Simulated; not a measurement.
# Na4O8Ga4, a composed functional: a self-consistent calculation at fixed positions

Program: an electronic-structure code (development build), plane waves with its own PAW datasets. The cell is strained, with displaced atoms. It was generated, and needn't be a real material.

## Input

Lengths are in Å, energies in eV and positions fractional. Keys for the starting density, mixing and convergence are left out.

```yaml
crystal:
  lattice:
    - [5.49117, -0.115493, 0.03067]
    - [-0.151372, 7.050015, -0.103216]
    - [0.029554, -0.075886, 5.421529]
  atoms:
    - { symbol: Na, position: [0.564663, 0.878961, 0.032058] }
    - { symbol: Na, position: [0.445071, 0.103735, 0.506098] }
    - { symbol: Na, position: [0.937, 0.3794, 0.507936] }
    - { symbol: Na, position: [0.073771, 0.625222, 0.013443] }
    - { symbol: O, position: [0.381916, 0.17492, 0.076803] }
    - { symbol: O, position: [0.612211, 0.830682, 0.567547] }
    - { symbol: O, position: [0.110228, 0.663815, 0.558983] }
    - { symbol: O, position: [0.88573, 0.334733, 0.089495] }
    - { symbol: O, position: [0.964892, 0.912156, 0.141783] }
    - { symbol: O, position: [0.036135, 0.077635, 0.650956] }
    - { symbol: O, position: [0.546057, 0.418908, 0.653585] }
    - { symbol: O, position: [0.453667, 0.579024, 0.160227] }
    - { symbol: Ga, position: [0.053289, 0.123981, 0.984632] }
    - { symbol: Ga, position: [0.927135, 0.870835, 0.486804] }
    - { symbol: Ga, position: [0.436417, 0.615108, 0.499693] }
    - { symbol: Ga, position: [0.564885, 0.382287, 0.006529] }
kpoints:
  mp_grid: { grid: [4, 3, 4], shift: [0.5, 0.5, 0.0] }
magnetization:
  spin_polarized: false
scf:
  occupations: { method: fermi_dirac }
  lower_state_search: "off"
hamiltonian:
  pseudopotentials: { kind: paw }
  xc: { exchange: rpw86, correlation: none }
basis:
  ecutwfc: 420
```

## Result

- Free energy: -25562.5081 eV per cell, -1597.6568 eV per atom (its zero depends on the PAW datasets)
- Energy extrapolated to zero smearing: -25562.5081 eV per cell
- Valence electrons: 136
- k-points at the start of the run: 24
- Spin: not polarised

Electrons near each atom are the smooth valence density's integral over a sphere (radii in Å: Na 1.40, O 0.95, Ga 1.40). The spheres may overlap, only waves up to 11 Å⁻¹ are summed, and the values aren't ionic charges.

| Atom | Electrons |
|---|---|
| Na 1 | 8.42 |
| Na 2 | 8.43 |
| Na 3 | 8.50 |
| Na 4 | 8.46 |
| O 5 | 5.76 |
| O 6 | 5.81 |
| O 7 | 5.75 |
| O 8 | 5.74 |
| O 9 | 5.77 |
| O 10 | 5.79 |
| O 11 | 5.76 |
| O 12 | 5.83 |
| Ga 13 | 13.37 |
| Ga 14 | 13.48 |
| Ga 15 | 13.61 |
| Ga 16 | 13.57 |

Long-wave Fourier components of the smooth valence density, as the integral over the cell of the density times exp(-iG·r), in electrons:

| h k l | d, Å | Re | Im |
|---|---|---|---|
| 0 1 0 | 7.043 | -0.93 | 1.10 |
| 1 0 0 | 5.487 | 0.04 | 1.20 |
| 0 0 1 | 5.420 | -0.77 | -3.09 |
| 1 -1 0 | 4.420 | 17.1 | 1.20 |
| 0 1 -1 | 4.355 | -3.03 | -20.0 |
| 1 1 0 | 4.243 | 17.8 | 0.94 |
| 0 1 1 | 4.238 | 3.43 | -18.5 |
| 1 0 1 | 3.876 | 1.21 | 0.18 |
| 1 0 -1 | 3.837 | 0.34 | -2.23 |
| 0 2 0 | 3.522 | 4.34 | 0.79 |
| 1 -1 1 | 3.470 | 2.28 | -4.78 |
| 1 -1 -1 | 3.383 | 0.14 | -7.28 |
| 1 1 -1 | 3.356 | -0.48 | -6.49 |
| 1 1 1 | 3.326 | 5.02 | -4.33 |

This state isn't known to be the ground state.
